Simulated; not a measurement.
# Fe2Nb2O8, a composed functional: a self-consistent calculation at fixed positions

Program: an electronic-structure code (development build), plane waves with its own PAW datasets. The cell matches entry 2002235 of the Crystallography Open Database, at 0.998 times its volume per atom.

## Input

Lengths are in Å, energies in eV and positions fractional. Keys for the starting density, mixing and convergence are left out.

```yaml
crystal:
  lattice:
    - [4.98793014, 0.0, 0.0]
    - [0.0, 5.60242875, 0.0]
    - [-0.00485604, 0.0, 4.63321956]
  atoms:
    - { symbol: Fe, position: [0.25, 0.6687, 0.5] }
    - { symbol: Fe, position: [0.75, 0.3313, 0.5] }
    - { symbol: Nb, position: [0.25, 0.1824, 0.0] }
    - { symbol: Nb, position: [0.75, 0.8176, 0.0] }
    - { symbol: O, position: [0.919, 0.116, 0.767] }
    - { symbol: O, position: [0.581, 0.116, 0.233] }
    - { symbol: O, position: [0.081, 0.884, 0.233] }
    - { symbol: O, position: [0.419, 0.884, 0.767] }
    - { symbol: O, position: [0.418, 0.384, 0.738] }
    - { symbol: O, position: [0.082, 0.384, 0.262] }
    - { symbol: O, position: [0.582, 0.616, 0.262] }
    - { symbol: O, position: [0.918, 0.616, 0.738] }
kpoints:
  mp_grid: { grid: [4, 3, 4], shift: [0.0, 0.0, 0.0] }
magnetization:
  spin_polarized: false
scf:
  occupations: { method: fermi_dirac }
  lower_state_search: "off"
hamiltonian:
  pseudopotentials: { kind: paw }
  xc: { exchange: { b88: 0.18, pbe: 0.82 }, correlation: pbe }
basis:
  ecutwfc: 420
```

## Result

- Free energy: -22617.3548 eV per cell, -1884.7796 eV per atom (its zero depends on the PAW datasets)
- Energy extrapolated to zero smearing: -22617.1603 eV per cell
- Valence electrons: 106
- k-points at the start of the run: 20
- Spin: not polarised

Electrons near each atom are the smooth valence density's integral over a sphere (radii in Å: Fe 1.40, Nb 1.40, O 0.95). The spheres may overlap, only waves up to 11 Å⁻¹ are summed, and the values aren't ionic charges.

| Atom | Electrons |
|---|---|
| Fe 1 | 16.08 |
| Fe 2 | 16.08 |
| Nb 3 | 12.13 |
| Nb 4 | 12.13 |
| O 5 | 5.73 |
| O 6 | 5.73 |
| O 7 | 5.73 |
| O 8 | 5.73 |
| O 9 | 5.73 |
| O 10 | 5.73 |
| O 11 | 5.73 |
| O 12 | 5.73 |

Long-wave Fourier components of the smooth valence density, as its integral over the cell times exp(-iG·r), in electrons:

| h k l | d, Å | Re | Im |
|---|---|---|---|
| 0 1 0 | 5.602 | -5.30 | 0.00 |
| 0 0 1 | 4.633 | -7.65 | 0.00 |
| 1 1 0 | 3.725 | 7.05 | 0.00 |
| 1 -1 0 | 3.725 | -7.05 | 0.00 |
| 0 1 1 | 3.570 | 21.0 | 0.00 |
| 0 1 -1 | 3.570 | 21.0 | 0.00 |
| 1 1 -1 | 2.904 | -29.9 | 0.00 |
| 1 -1 -1 | 2.904 | 29.9 | 0.00 |
| 1 1 1 | 2.902 | -29.8 | 0.00 |
| 1 -1 1 | 2.902 | 29.8 | 0.00 |
| 0 2 0 | 2.801 | -15.7 | 0.00 |
| 2 0 0 | 2.494 | -14.7 | 0.00 |
| 1 2 0 | 2.442 | -9.92 | 0.00 |
| 1 -2 0 | 2.442 | 9.92 | 0.00 |

This state isn't known to be the ground state.
